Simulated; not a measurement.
# Sc, PBE: a self-consistent calculation at fixed positions

Program: an electronic-structure code (development build), plane waves with its own PAW datasets. The cell is a known structure type with other elements put in, then strained and with its atoms displaced. It was generated, and needn't be a real material.

## Input

Lengths are in Å, energies in eV and positions fractional. Keys for the starting density, mixing and convergence are left out.

```yaml
crystal:
  lattice:
    - [0.021799, 2.185977, 2.080866]
    - [2.239227, -0.023344, 2.126009]
    - [2.252715, 2.244608, -0.036832]
  atoms:
    - { symbol: Sc, position: [0.976108, 0.969216, 0.956517] }
kpoints:
  mp_grid: { grid: [7, 7, 7], shift: [0.0, 0.0, 0.5] }
magnetization:
  spin_polarized: false
scf:
  occupations: { method: fermi_dirac, width: 0.0187 }
  lower_state_search: "off"
hamiltonian:
  pseudopotentials: { kind: paw }
  xc: pbe
basis:
  ecutwfc: 420
```

## Result

- Free energy: -2135.6544 eV per cell, -2135.6544 eV per atom (its zero depends on the PAW datasets)
- Energy extrapolated to zero smearing: -2135.6534 eV per cell
- Valence electrons: 11
- k-points at the start of the run: 172
- Spin: not polarised

Electrons near each atom are the smooth valence density's integral over a sphere (radii in Å: Sc 1.40). The spheres may overlap, only waves up to 11 Å⁻¹ are summed, and the values aren't ionic charges.

| Atom | Electrons |
|---|---|
| Sc 1 | 9.68 |

Long-wave Fourier components of the smooth valence density, as its integral over the cell times exp(-iG·r), in electrons:

| h k l | d, Å | Re | Im |
|---|---|---|---|
| 0 0 1 | 2.574 | 5.26 | 1.47 |
| 0 1 0 | 2.554 | 5.31 | 1.04 |
| 1 1 1 | 2.515 | 4.35 | 3.09 |
| 1 0 0 | 2.483 | 5.21 | 0.79 |
| 0 1 1 | 2.235 | 4.23 | 2.13 |
| 1 0 1 | 2.225 | 4.30 | 1.94 |
| 1 1 0 | 2.121 | 4.21 | 1.50 |
| 1 1 2 | 1.590 | 1.76 | 2.18 |
| 0 1 -1 | 1.565 | 2.69 | -0.21 |
| 1 -1 0 | 1.565 | 2.68 | -0.12 |
| 1 2 1 | 1.542 | 1.78 | 1.88 |
| 1 0 -1 | 1.535 | 2.55 | -0.32 |
| 2 1 1 | 1.507 | 1.76 | 1.69 |
| 1 0 2 | 1.356 | 1.39 | 1.16 |

This state isn't known to be the ground state.
